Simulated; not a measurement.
# SnMnCo2, PBEsol: a self-consistent calculation at fixed positions

Program: an electronic-structure code (development build), plane waves with its own PAW datasets. The cell matches entry 1525316 of the Crystallography Open Database, at 0.996 times its volume per atom.

## Input

Lengths are in Å, energies in eV and positions fractional. Keys for the starting density, mixing and convergence are left out.

```yaml
crystal:
  lattice:
    - [0.0, 3.001246, 3.001246]
    - [3.001246, 0.0, 3.001246]
    - [3.001246, 3.001246, 0.0]
  atoms:
    - { symbol: Sn, position: [0.5, 0.5, 0.5] }
    - { symbol: Mn, position: [0.0, 0.0, 0.0] }
    - { symbol: Co, position: [0.25, 0.25, 0.25] }
    - { symbol: Co, position: [0.75, 0.75, 0.75] }
kpoints:
  mp_grid: { grid: [5, 5, 5], shift: [0.0, 0.0, 0.0] }
magnetization:
  spin_polarized: false
scf:
  occupations: { method: fermi_dirac }
  lower_state_search: "off"
hamiltonian:
  pseudopotentials: { kind: paw }
  xc: pbesol
basis:
  ecutwfc: 420
```

## Result

- Free energy: -20003.3138 eV per cell, -5000.8284 eV per atom (its zero depends on the PAW datasets)
- Energy extrapolated to zero smearing: -20003.1001 eV per cell
- Valence electrons: 63
- k-points at the start of the run: 10
- Spin: not polarised

Electrons near each atom are the smooth valence density's integral over a sphere (radii in Å: Sn 1.40, Mn 1.40, Co 1.39). The spheres may overlap, only waves up to 11 Å⁻¹ are summed, and the values aren't ionic charges.

| Atom | Electrons |
|---|---|
| Sn 1 | 12.66 |
| Mn 2 | 14.61 |
| Co 3 | 16.85 |
| Co 4 | 16.85 |

Long-wave Fourier components of the smooth valence density, as its integral over the cell times exp(-iG·r), in electrons:

| h k l | d, Å | Re | Im |
|---|---|---|---|
| 0 0 1 | 3.466 | 2.15 | 0.00 |
| 0 1 0 | 3.466 | 2.15 | 0.00 |
| 1 0 0 | 3.466 | 2.15 | 0.00 |
| 1 1 1 | 3.466 | 2.15 | 0.00 |
| 0 1 1 | 3.001 | -6.70 | 0.00 |
| 1 0 1 | 3.001 | -6.70 | 0.00 |
| 1 1 0 | 3.001 | -6.70 | 0.00 |
| 0 1 -1 | 2.122 | 33.6 | 0.00 |
| 1 0 -1 | 2.122 | 33.6 | 0.00 |
| 1 1 2 | 2.122 | 33.6 | 0.00 |
| 1 2 1 | 2.122 | 33.6 | 0.00 |
| 1 -1 0 | 2.122 | 33.6 | 0.00 |
| 2 1 1 | 2.122 | 33.6 | 0.00 |
| 0 1 2 | 1.810 | 2.15 | 0.00 |

This state isn't known to be the ground state.
